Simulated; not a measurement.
# Sr2Cu2O4, r2SCAN +U: a self-consistent calculation at fixed positions

Program: an electronic-structure code (development build), plane waves with its own PAW datasets. The cell matches entry 2002258 of the Crystallography Open Database, at 0.976 times its volume per atom.

## Input

Lengths are in Å, energies in eV and positions fractional. Keys for the starting density, mixing and convergence are left out.

```yaml
crystal:
  lattice:
    - [1.76804925, 8.09682247, 0.0]
    - [1.76804925, -8.09682247, 0.0]
    - [0.0, 0.0, -3.88921241]
  atoms:
    - { symbol: Sr, position: [0.3314, 0.6686, 0.75], spin: 0.0 }
    - { symbol: Sr, position: [0.6686, 0.3314, 0.25], spin: 0.0 }
    - { symbol: Cu, position: [0.061, 0.939, 0.75], spin: 1.0 }
    - { symbol: Cu, position: [0.939, 0.061, 0.25], spin: -1.0 }
    - { symbol: O, position: [0.945, 0.055, 0.75], spin: 0.0 }
    - { symbol: O, position: [0.055, 0.945, 0.25], spin: 0.0 }
    - { symbol: O, position: [0.178, 0.822, 0.75], spin: 0.0 }
    - { symbol: O, position: [0.822, 0.178, 0.25], spin: 0.0 }
kpoints:
  mp_grid: { grid: [5, 5, 5], shift: [0.5, 0.5, 0.0] }
magnetization:
  spin_polarized: true
scf:
  occupations: { method: cold, width: 0.1045 }
hamiltonian:
  pseudopotentials: { kind: paw }
  xc: r2scan
  hubbard:
    projectors: all-electron-ortho-atomic
    sites: [{ species: Cu, l: d, u_eff: 2.44 }]
basis:
  ecutwfc: 500
```

## Result

- Free energy: -22650.8632 eV per cell, -2831.3579 eV per atom (its zero depends on the PAW datasets)
- Energy extrapolated to zero smearing: -22650.8608 eV per cell
- Valence electrons: 82
- k-points at the start of the run: 27
- Spin: collinear
- Total spin moment of the cell: about -1.4 μB

Electrons near each atom are the smooth valence density's integral over a sphere (radii in Å: Sr 1.40, Cu 1.40, O 0.95). The spheres may overlap, only waves up to 11 Å⁻¹ are summed, and the values aren't ionic charges. The spin moments are the program's own, from other spheres that don't overlap.

| Atom | Electrons | Spin moment, μB |
|---|---|---|
| Sr 1 | 8.14 | 0.00 |
| Sr 2 | 8.14 | 0.00 |
| Cu 3 | 19.32 | -0.38 |
| Cu 4 | 19.31 | -0.60 |
| O 5 | 5.74 | -0.17 |
| O 6 | 5.73 | -0.16 |
| O 7 | 5.69 | -0.04 |
| O 8 | 5.70 | -0.07 |

Long-wave Fourier components of the smooth valence density, as its integral over the cell times exp(-iG·r), in electrons:

| h k l | d, Å | Re | Im |
|---|---|---|---|
| 1 -1 0 | 8.097 | 18.8 | 0.00 |
| 2 -2 0 | 4.048 | -5.06 | -0.02 |
| 1 -1 1 | 3.506 | 13.4 | 0.02 |
| 1 -1 -1 | 3.506 | -13.4 | -0.02 |
| 0 1 0 | 3.455 | 36.6 | 0.00 |
| 1 0 0 | 3.455 | 36.6 | 0.00 |
| 1 -2 0 | 2.958 | 16.5 | -0.01 |
| 2 -1 0 | 2.958 | 16.5 | -0.01 |
| 2 -2 1 | 2.805 | 18.6 | 0.00 |
| 2 -2 -1 | 2.805 | -18.6 | 0.00 |
| 3 -3 0 | 2.699 | -6.49 | 0.00 |
| 0 1 1 | 2.583 | -21.4 | 0.01 |
| 0 1 -1 | 2.583 | 21.4 | -0.01 |
| 1 0 1 | 2.583 | 21.4 | 0.01 |

This state isn't known to be the ground state.
